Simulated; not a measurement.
# Ba2FeMoO6, PBE: a self-consistent calculation at fixed positions

Program: an electronic-structure code (development build), plane waves with its own PAW datasets. The cell is a slab in vacuum. It was generated, and needn't be a real material.

## Input

Lengths are in Å, energies in eV and positions fractional. Keys for the starting density, mixing and convergence are left out.

```yaml
crystal:
  lattice:
    - [5.700372, 0.0, 0.0]
    - [2.798632, -5.00793, 0.0]
    - [0.0, 0.0, 20.62101372]
  atoms:
    - { symbol: Ba, position: [0.469438, 0.459252, 0.53273506] }
    - { symbol: Ba, position: [0.836144, 0.775038, 0.41220088] }
    - { symbol: Fe, position: [0.811755, 0.784183, 0.58779912], spin: 4.0 }
    - { symbol: Mo, position: [0.081444, 0.180949, 0.47295712], spin: 2.0 }
    - { symbol: O, position: [0.972085, 0.475613, 0.52235783] }
    - { symbol: O, position: [0.251683, 0.327608, 0.41953029] }
    - { symbol: O, position: [0.290658, 0.830987, 0.42647805] }
    - { symbol: O, position: [0.968309, 0.002449, 0.52810686] }
    - { symbol: O, position: [0.417243, 0.005693, 0.52266082] }
    - { symbol: O, position: [0.826251, 0.2603, 0.41333729] }
kpoints:
  mp_grid: { grid: [4, 4, 1], shift: [0.5, 0.0, 0.0] }
magnetization:
  spin_polarized: true
scf:
  occupations: { method: fermi_dirac }
hamiltonian:
  pseudopotentials: { kind: paw }
  xc: pbe
efield:
  axis: 3
  dipole_correction: true
  amplitude: 0.101
basis:
  ecutwfc: 420
```

## Result

- Free energy: -24741.2815 eV per cell, -2474.1282 eV per atom (its zero depends on the PAW datasets)
- Energy extrapolated to zero smearing: -24741.1709 eV per cell
- Valence electrons: 86
- k-points at the start of the run: 8
- Spin: collinear
- Total spin moment of the cell: about 4.6 μB

Electrons near each atom are the smooth valence density's integral over a sphere (radii in Å: Ba 1.40, Fe 1.40, Mo 1.40, O 0.95). The spheres may overlap, only waves up to 11 Å⁻¹ are summed, and the values aren't ionic charges. The spin moments are the program's own, from other spheres that don't overlap.

| Atom | Electrons | Spin moment, μB |
|---|---|---|
| Ba 1 | 7.36 | 0.00 |
| Ba 2 | 7.38 | 0.00 |
| Fe 3 | 14.97 | 3.08 |
| Mo 4 | 14.32 | -0.01 |
| O 5 | 5.79 | 0.07 |
| O 6 | 5.64 | 0.03 |
| O 7 | 5.56 | 0.23 |
| O 8 | 5.71 | 0.08 |
| O 9 | 5.60 | 0.19 |
| O 10 | 5.70 | 0.02 |

Long-wave Fourier components of the smooth valence density, as its integral over the cell times exp(-iG·r), in electrons:

| h k l | d, Å | Re | Im |
|---|---|---|---|
| 0 0 1 | 20.621 | -78.3 | -3.15 |
| 0 0 2 | 10.310 | 57.9 | 4.84 |
| 0 0 3 | 6.874 | -31.6 | -4.22 |
| 0 0 4 | 5.155 | 7.22 | 1.50 |
| 0 1 0 | 5.008 | 7.67 | 1.64 |
| 1 0 0 | 4.976 | 18.6 | 4.90 |
| 1 1 0 | 4.932 | -12.1 | -3.47 |
| 0 1 1 | 4.867 | -15.2 | 0.51 |
| 0 1 -1 | 4.867 | 0.88 | -0.23 |
| 1 0 1 | 4.837 | -23.9 | -4.19 |
| 1 0 -1 | 4.837 | -9.91 | -1.55 |
| 1 1 1 | 4.797 | 4.51 | 0.01 |
| 1 1 -1 | 4.797 | 15.9 | 9.12 |
| 0 1 2 | 4.505 | 19.5 | -5.15 |

This state isn't known to be the ground state.
